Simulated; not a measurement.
# La2Al2O6, PBEsol: a self-consistent calculation at fixed positions

Program: an electronic-structure code (development build), plane waves with its own PAW datasets. The cell matches entry 1521190 of the Crystallography Open Database, at 1.006 times its volume per atom.

## Input

Lengths are in Å, energies in eV and positions fractional. Keys for the starting density, mixing and convergence are left out.

```yaml
crystal:
  lattice:
    - [2.68479309, 1.55006502, 4.36993429]
    - [-2.68479309, 1.55006502, 4.36993429]
    - [0.0, -3.10013005, 4.36993429]
  atoms:
    - { symbol: La, position: [0.25, 0.25, 0.25] }
    - { symbol: La, position: [0.75, 0.75, 0.75] }
    - { symbol: Al, position: [0.0, 0.0, 0.0] }
    - { symbol: Al, position: [0.5, 0.5, 0.5] }
    - { symbol: O, position: [0.7781, 0.7219, 0.25] }
    - { symbol: O, position: [0.25, 0.7781, 0.7219] }
    - { symbol: O, position: [0.7219, 0.25, 0.7781] }
    - { symbol: O, position: [0.2219, 0.2781, 0.75] }
    - { symbol: O, position: [0.75, 0.2219, 0.2781] }
    - { symbol: O, position: [0.2781, 0.75, 0.2219] }
kpoints:
  mp_grid: { grid: [4, 4, 4], shift: [0.0, 0.0, 0.0] }
magnetization:
  spin_polarized: false
scf:
  occupations: { method: fermi_dirac }
  lower_state_search: "off"
hamiltonian:
  pseudopotentials: { kind: paw }
  xc: pbesol
basis:
  ecutwfc: 420
```

## Result

- Free energy: -16755.3250 eV per cell, -1675.5325 eV per atom (its zero depends on the PAW datasets)
- Energy extrapolated to zero smearing: -16755.3250 eV per cell
- Valence electrons: 64
- k-points at the start of the run: 13
- Spin: not polarised

Electrons near each atom are the smooth valence density's integral over a sphere (radii in Å: La 1.40, Al 1.40, O 0.95). The spheres may overlap, only waves up to 11 Å⁻¹ are summed, and the values aren't ionic charges.

| Atom | Electrons |
|---|---|
| La 1 | 8.20 |
| La 2 | 8.20 |
| Al 3 | 3.98 |
| Al 4 | 3.98 |
| O 5 | 5.78 |
| O 6 | 5.78 |
| O 7 | 5.78 |
| O 8 | 5.78 |
| O 9 | 5.78 |
| O 10 | 5.78 |

Long-wave Fourier components of the smooth valence density, as its integral over the cell times exp(-iG·r), in electrons:

| h k l | d, Å | Re | Im |
|---|---|---|---|
| 1 0 1 | 3.793 | 0.60 | 0.00 |
| 1 1 0 | 3.793 | 0.60 | 0.00 |
| 0 1 1 | 3.793 | 0.60 | 0.00 |
| 0 1 -1 | 2.685 | -1.59 | 0.00 |
| 1 0 -1 | 2.685 | -1.59 | 0.00 |
| 1 -1 0 | 2.685 | -1.59 | 0.00 |
| 1 1 2 | 2.679 | -1.08 | 0.00 |
| 2 1 1 | 2.679 | -1.08 | 0.00 |
| 1 2 1 | 2.679 | -1.08 | 0.00 |
| 1 0 2 | 2.288 | -5.05 | 0.00 |
| 0 1 2 | 2.288 | 5.05 | 0.00 |
| 2 0 1 | 2.288 | 5.05 | 0.00 |
| 0 2 1 | 2.288 | -5.05 | 0.00 |
| 1 2 0 | 2.288 | 5.05 | 0.00 |

This state isn't known to be the ground state.
